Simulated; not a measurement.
# Pd4S8Tm4, r2SCAN +U: a self-consistent calculation at fixed positions

Program: an electronic-structure code (development build), plane waves with its own PAW datasets. The cell is a known structure type with other elements put in, at an estimated volume. It was generated, and needn't be a real material.

## Input

Lengths are in Å, energies in eV and positions fractional. Keys for the starting density, mixing and convergence are left out.

```yaml
crystal:
  lattice:
    - [13.414177, 0.0, 0.0]
    - [0.0, 3.984498, 0.0]
    - [0.0, 0.0, 6.327196]
  atoms:
    - { symbol: Pd, position: [0.4456, 0.25, 0.3921] }
    - { symbol: Pd, position: [0.0544, 0.75, 0.8921] }
    - { symbol: Pd, position: [0.9456, 0.25, 0.1079] }
    - { symbol: Pd, position: [0.5544, 0.75, 0.6079] }
    - { symbol: S, position: [0.4611, 0.25, 0.7607] }
    - { symbol: S, position: [0.0389, 0.75, 0.2607] }
    - { symbol: S, position: [0.9611, 0.25, 0.7393] }
    - { symbol: S, position: [0.5389, 0.75, 0.2393] }
    - { symbol: S, position: [0.2917, 0.25, 0.2287] }
    - { symbol: S, position: [0.2083, 0.75, 0.7287] }
    - { symbol: S, position: [0.7917, 0.25, 0.2713] }
    - { symbol: S, position: [0.7083, 0.75, 0.7713] }
    - { symbol: Tm, position: [0.13466, 0.25, 0.49373] }
    - { symbol: Tm, position: [0.36534, 0.75, 0.99373] }
    - { symbol: Tm, position: [0.63466, 0.25, 0.00627] }
    - { symbol: Tm, position: [0.86534, 0.75, 0.50627] }
kpoints:
  mp_grid: { grid: [2, 5, 3], shift: [0.5, 0.0, 0.5] }
magnetization:
  spin_polarized: false
scf:
  occupations: { method: methfessel_paxton, width: 0.0254 }
hamiltonian:
  pseudopotentials: { kind: paw }
  xc: r2scan
  hubbard:
    projectors: atomic
    sites:
      - { species: Pd, l: d, u: 2.97, j: 0.44 }
      - { species: Tm, l: f, u: 4.33, j: 0.77 }
basis:
  ecutwfc: 500
```

## Result

- Free energy: -86888.7231 eV per cell, -5430.5452 eV per atom (its zero depends on the PAW datasets)
- Energy extrapolated to zero smearing: -86888.7229 eV per cell
- Valence electrons: 212
- k-points at the start of the run: 15 (the crystal's symmetry wasn't imposed)
- Spin: not polarised

Electrons near each atom are the smooth valence density's integral over a sphere (radii in Å: Pd 1.40, S 1.32, Tm 1.40). The spheres may overlap, only waves up to 11 Å⁻¹ are summed, and the values aren't ionic charges.

| Atom | Electrons |
|---|---|
| Pd 1 | 17.45 |
| Pd 2 | 17.45 |
| Pd 3 | 17.45 |
| Pd 4 | 17.45 |
| S 5 | 5.46 |
| S 6 | 5.46 |
| S 7 | 5.46 |
| S 8 | 5.46 |
| S 9 | 5.48 |
| S 10 | 5.48 |
| S 11 | 5.48 |
| S 12 | 5.48 |
| Tm 13 | 20.85 |
| Tm 14 | 20.85 |
| Tm 15 | 20.85 |
| Tm 16 | 20.85 |

Eigenvalues of the Hubbard occupation matrices (for one spin):

- Pd 1 4d: 0.91 0.93 0.95 0.98 0.98
- Pd 2 4d: 0.91 0.93 0.95 0.98 0.98
- Pd 3 4d: 0.91 0.93 0.95 0.98 0.98
- Pd 4 4d: 0.91 0.93 0.95 0.98 0.98
- Tm 13 4f: 0.30 0.99 0.99 1.00 1.00 1.00 1.00
- Tm 14 4f: 0.30 0.99 0.99 1.00 1.00 1.00 1.00
- Tm 15 4f: 0.30 0.99 0.99 1.00 1.00 1.00 1.00
- Tm 16 4f: 0.30 0.99 0.99 1.00 1.00 1.00 1.00

Long-wave Fourier components of the smooth valence density, as its integral over the cell times exp(-iG·r), in electrons:

| h k l | d, Å | Re | Im |
|---|---|---|---|
| 2 0 0 | 6.707 | 40.7 | 0.00 |
| 1 0 1 | 5.723 | -8.90 | 0.00 |
| 1 0 -1 | 5.723 | -8.90 | 0.00 |
| 2 0 1 | 4.602 | 21.1 | 0.00 |
| 2 0 -1 | 4.602 | -21.1 | 0.00 |
| 3 0 1 | 3.652 | 79.0 | 0.00 |
| 3 0 -1 | 3.652 | 79.0 | 0.00 |
| 2 1 0 | 3.426 | -22.1 | 0.00 |
| 2 -1 0 | 3.426 | 22.1 | 0.00 |
| 0 1 1 | 3.372 | -34.4 | 0.00 |
| 0 1 -1 | 3.372 | 34.4 | 0.00 |
| 4 0 0 | 3.353 | -41.4 | 0.00 |
| 1 1 1 | 3.270 | 60.3 | 0.00 |
| 1 1 -1 | 3.270 | 60.3 | 0.00 |

This state isn't known to be the ground state.
